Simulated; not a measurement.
# N2C3H8, PBE: a self-consistent calculation at fixed positions

Program: an electronic-structure code (development build), plane waves with its own PAW datasets. The system is an isolated atom, molecule or cluster in a periodic box.

## Input

Lengths are in Å, energies in eV and positions fractional. Keys for the starting density, mixing and convergence are left out.

```yaml
crystal:
  lattice:
    - [16.564943, 0.0, 0.0]
    - [0.0, 14.601426, 0.0]
    - [0.0, 0.0, 15.130305]
  atoms:
    - { symbol: "N", position: [0.414309492, 0.54377097, 0.524330412] }
    - { symbol: C, position: [0.453470329, 0.458665395, 0.497637143] }
    - { symbol: C, position: [0.543397532, 0.46108356, 0.518983931] }
    - { symbol: C, position: [0.602929482, 0.486763645, 0.446038043] }
    - { symbol: "N", position: [0.566586907, 0.443256431, 0.596492077] }
    - { symbol: H, position: [0.35588231, 0.542491719, 0.499428192] }
    - { symbol: H, position: [0.443079715, 0.596260675, 0.492454983] }
    - { symbol: H, position: [0.425442026, 0.403739325, 0.531641693] }
    - { symbol: H, position: [0.444288759, 0.450376989, 0.427140229] }
    - { symbol: H, position: [0.635513462, 0.427845517, 0.428935307] }
    - { symbol: H, position: [0.64411769, 0.537475723, 0.470872506] }
    - { symbol: H, position: [0.570839201, 0.513600141, 0.389626655] }
    - { symbol: H, position: [0.627724855, 0.44592356, 0.610373345] }
kpoints:
  mp_grid: { grid: [1, 1, 1], shift: [0.0, 0.0, 0.0] }
magnetization:
  spin_polarized: false
scf:
  occupations: { method: fermi_dirac }
  lower_state_search: "off"
hamiltonian:
  pseudopotentials: { kind: paw }
  xc: pbe
basis:
  ecutwfc: 420
```

## Result

- Free energy: -1648.5936 eV per cell, -126.8149 eV per atom (its zero depends on the PAW datasets)
- Energy extrapolated to zero smearing: -1648.5936 eV per cell
- Valence electrons: 30
- k-points at the start of the run: 1
- Spin: not polarised

Electrons near each atom are the smooth valence density's integral over a sphere (radii in Å: N 1.02, C 1.06, H 0.66). The spheres may overlap, only waves up to 11 Å⁻¹ are summed, and the values aren't ionic charges.

| Atom | Electrons |
|---|---|
| N 1 | 5.44 |
| C 2 | 4.79 |
| C 3 | 4.87 |
| C 4 | 4.72 |
| N 5 | 5.40 |
| H 6 | 0.93 |
| H 7 | 0.96 |
| H 8 | 0.92 |
| H 9 | 0.90 |
| H 10 | 0.92 |
| H 11 | 0.89 |
| H 12 | 0.89 |
| H 13 | 0.93 |

Long-wave Fourier components of the smooth valence density, as its integral over the cell times exp(-iG·r), in electrons:

| h k l | d, Å | Re | Im |
|---|---|---|---|
| 1 0 0 | 16.565 | -25.7 | 2.47 |
| 0 0 1 | 15.130 | -27.5 | 2.00 |
| 0 1 0 | 14.601 | -28.0 | -3.17 |
| 1 0 1 | 11.172 | 23.7 | -3.65 |
| 1 0 -1 | 11.172 | 23.4 | 0.29 |
| 1 1 0 | 10.954 | 25.9 | 0.52 |
| 1 -1 0 | 10.954 | 22.1 | -5.37 |
| 0 1 1 | 10.507 | 26.5 | 0.92 |
| 0 1 -1 | 10.507 | 24.8 | 4.38 |
| 1 1 1 | 8.873 | -24.6 | 1.46 |
| 1 1 -1 | 8.873 | -22.6 | -3.07 |
| 1 -1 1 | 8.873 | -19.7 | 5.35 |
| 1 -1 -1 | 8.873 | -20.9 | 2.99 |
| 2 0 0 | 8.283 | 14.9 | -3.37 |

This state isn't known to be the ground state.
